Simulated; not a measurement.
# Cl4Ir, PBEsol: a self-consistent calculation at fixed positions

Program: an electronic-structure code (development build), plane waves with its own PAW datasets. The cell is a known structure type with other elements put in, at an estimated volume. It was generated, and needn't be a real material.

## Input

Lengths are in Å, energies in eV and positions fractional. Keys for the starting density, mixing and convergence are left out.

```yaml
crystal:
  lattice:
    - [3.929238, 4.125973, 0.0]
    - [3.929238, -4.125973, 0.0]
    - [0.0, 0.0, -3.528336]
  atoms:
    - { symbol: Cl, position: [0.1894, 0.8106, 0.5] }
    - { symbol: Cl, position: [0.8106, 0.1894, 0.5] }
    - { symbol: Ir, position: [0.0, 0.0, 0.0] }
    - { symbol: Cl, position: [0.2852, 0.2852, 0.0] }
    - { symbol: Cl, position: [0.7148, 0.7148, 0.0] }
kpoints:
  mp_grid: { grid: [3, 3, 5], shift: [0.5, 0.5, 0.5] }
magnetization:
  spin_polarized: false
scf:
  occupations: { method: fermi_dirac, width: 0.0213 }
  lower_state_search: "off"
hamiltonian:
  pseudopotentials: { kind: paw }
  xc: pbesol
basis:
  ecutwfc: 420
```

## Result

- Free energy: -16044.2432 eV per cell, -3208.8486 eV per atom (its zero depends on the PAW datasets)
- Energy extrapolated to zero smearing: -16044.2380 eV per cell
- Valence electrons: 45
- k-points at the start of the run: 12
- Spin: not polarised

Electrons near each atom are the smooth valence density's integral over a sphere (radii in Å: Cl 1.28, Ir 1.40). The spheres may overlap, only waves up to 11 Å⁻¹ are summed, and the values aren't ionic charges.

| Atom | Electrons |
|---|---|
| Cl 1 | 6.25 |
| Cl 2 | 6.25 |
| Ir 3 | 16.20 |
| Cl 4 | 6.22 |
| Cl 5 | 6.22 |

Long-wave Fourier components of the smooth valence density, as its integral over the cell times exp(-iG·r), in electrons:

| h k l | d, Å | Re | Im |
|---|---|---|---|
| 0 1 0 | 5.691 | 16.0 | 0.00 |
| 1 0 0 | 5.691 | 16.0 | 0.00 |
| 1 -1 0 | 4.126 | 15.1 | 0.00 |
| 1 1 0 | 3.929 | 12.6 | 0.00 |
| 0 0 1 | 3.528 | 11.2 | 0.00 |
| 0 1 1 | 2.999 | 5.81 | 0.00 |
| 0 1 -1 | 2.999 | 5.81 | 0.00 |
| 1 0 1 | 2.999 | 5.81 | 0.00 |
| 1 0 -1 | 2.999 | 5.81 | 0.00 |
| 0 2 0 | 2.845 | -0.93 | 0.00 |
| 2 0 0 | 2.845 | -0.93 | 0.00 |
| 1 -1 1 | 2.682 | 18.7 | 0.00 |
| 1 -1 -1 | 2.682 | 18.7 | 0.00 |
| 1 1 1 | 2.625 | -2.06 | 0.00 |

This state isn't known to be the ground state.
